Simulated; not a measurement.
# Li2SbZn, PBE: a self-consistent calculation at fixed positions

Program: an electronic-structure code (development build), plane waves with its own PAW datasets. The cell is a known structure type with other elements put in, at an estimated volume. It was generated, and needn't be a real material.

## Input

Lengths are in Å, energies in eV and positions fractional. Keys for the starting density, mixing and convergence are left out.

```yaml
crystal:
  lattice:
    - [0.0, 3.346317, 3.346317]
    - [3.346317, 0.0, 3.346317]
    - [3.346317, 3.346317, 0.0]
  atoms:
    - { symbol: Li, position: [0.25, 0.25, 0.25] }
    - { symbol: Li, position: [0.75, 0.75, 0.75] }
    - { symbol: Sb, position: [0.0, 0.0, 0.0] }
    - { symbol: Zn, position: [0.5, 0.5, 0.5] }
kpoints:
  mp_grid: { grid: [5, 5, 5], shift: [0.0, 0.0, 0.0] }
magnetization:
  spin_polarized: false
scf:
  occupations: { method: fermi_dirac }
  lower_state_search: "off"
hamiltonian:
  pseudopotentials: { kind: paw }
  xc: pbe
basis:
  ecutwfc: 420
```

## Result

- Free energy: -10214.3197 eV per cell, -2553.5799 eV per atom (its zero depends on the PAW datasets)
- Energy extrapolated to zero smearing: -10214.2891 eV per cell
- Valence electrons: 33
- k-points at the start of the run: 10
- Spin: not polarised

Electrons near each atom are the smooth valence density's integral over a sphere (radii in Å: Li 1.40, Sb 1.40, Zn 1.40). The spheres may overlap, only waves up to 11 Å⁻¹ are summed, and the values aren't ionic charges.

| Atom | Electrons |
|---|---|
| Li 1 | 2.70 |
| Li 2 | 2.70 |
| Sb 3 | 13.11 |
| Zn 4 | 10.98 |

Long-wave Fourier components of the smooth valence density, as the integral over the cell of the density times exp(-iG·r), in electrons:

| h k l | d, Å | Re | Im |
|---|---|---|---|
| 0 0 1 | 3.864 | 1.18 | 0.00 |
| 0 1 0 | 3.864 | 1.18 | 0.00 |
| 1 0 0 | 3.864 | 1.18 | 0.00 |
| 1 1 1 | 3.864 | 1.18 | 0.00 |
| 0 1 1 | 3.346 | 14.7 | 0.00 |
| 1 0 1 | 3.346 | 14.7 | 0.00 |
| 1 1 0 | 3.346 | 14.7 | 0.00 |
| 0 1 -1 | 2.366 | 17.5 | 0.00 |
| 1 0 -1 | 2.366 | 17.5 | 0.00 |
| 1 1 2 | 2.366 | 17.5 | 0.00 |
| 1 2 1 | 2.366 | 17.5 | 0.00 |
| 1 -1 0 | 2.366 | 17.5 | 0.00 |
| 2 1 1 | 2.366 | 17.5 | 0.00 |
| 1 1 -1 | 2.018 | -0.56 | 0.00 |

This state isn't known to be the ground state.
